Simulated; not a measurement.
# In2Te4Ag2, r2SCAN: a self-consistent calculation at fixed positions

Program: an electronic-structure code (development build), plane waves with its own PAW datasets. The cell is strained, with displaced atoms. It was generated, and needn't be a real material.

## Input

Lengths are in Å, energies in eV and positions fractional. Keys for the starting density, mixing and convergence are left out.

```yaml
crystal:
  lattice:
    - [0.035341, 6.48234, 0.179969]
    - [6.533531, 0.035341, -0.00347]
    - [3.287826, 3.083064, -6.162657]
  atoms:
    - { symbol: In, position: [0.492734, 0.47597, 0.005353] }
    - { symbol: In, position: [0.241344, 0.786345, 0.49156] }
    - { symbol: Te, position: [0.359196, 0.387763, 0.732536] }
    - { symbol: Te, position: [0.622008, 0.0973, 0.270737] }
    - { symbol: Te, position: [0.874111, 0.86469, 0.748544] }
    - { symbol: Te, position: [0.112652, 0.629335, 0.228307] }
    - { symbol: Ag, position: [0.962245, 0.992334, 0.041524] }
    - { symbol: Ag, position: [0.784691, 0.248886, 0.458295] }
kpoints:
  mp_grid: { grid: [3, 3, 3], shift: [0.5, 0.5, 0.5] }
magnetization:
  spin_polarized: false
scf:
  occupations: { method: fermi_dirac }
  lower_state_search: "off"
hamiltonian:
  pseudopotentials: { kind: paw }
  xc: r2scan
basis:
  ecutwfc: 500
```

## Result

- Free energy: -54412.9068 eV per cell, -6801.6134 eV per atom (its zero depends on the PAW datasets)
- Energy extrapolated to zero smearing: -54412.9064 eV per cell
- Valence electrons: 128
- k-points at the start of the run: 14
- Spin: not polarised

Electrons near each atom are the smooth valence density's integral over a sphere (radii in Å: In 1.40, Te 1.40, Ag 1.40). The spheres may overlap, only waves up to 11 Å⁻¹ are summed, and the values aren't ionic charges.

| Atom | Electrons |
|---|---|
| In 1 | 11.38 |
| In 2 | 11.51 |
| Te 3 | 14.14 |
| Te 4 | 14.31 |
| Te 5 | 14.19 |
| Te 6 | 14.19 |
| Ag 7 | 18.15 |
| Ag 8 | 18.12 |

Long-wave Fourier components of the smooth valence density, as the integral over the cell of the density times exp(-iG·r), in electrons:

| h k l | d, Å | Re | Im |
|---|---|---|---|
| 0 0 1 | 6.244 | -1.56 | -9.55 |
| 1 0 0 | 5.884 | 11.3 | 8.80 |
| 0 1 1 | 5.793 | -1.70 | 0.88 |
| 0 1 0 | 5.785 | 9.01 | -3.61 |
| 1 0 1 | 5.621 | 10.4 | -7.47 |
| 1 1 1 | 4.624 | -0.20 | 2.88 |
| 1 -1 0 | 4.574 | 0.46 | 4.78 |
| 1 1 0 | 3.787 | 42.0 | 45.8 |
| 1 -1 -1 | 3.763 | 42.7 | -43.6 |
| 1 1 2 | 3.649 | 51.0 | -41.2 |
| 1 -1 1 | 3.620 | 43.0 | 43.4 |
| 1 0 -1 | 3.594 | -0.99 | 0.62 |
| 0 1 2 | 3.513 | 14.0 | -7.73 |
| 0 1 -1 | 3.508 | 4.42 | 13.0 |

This state isn't known to be the ground state.
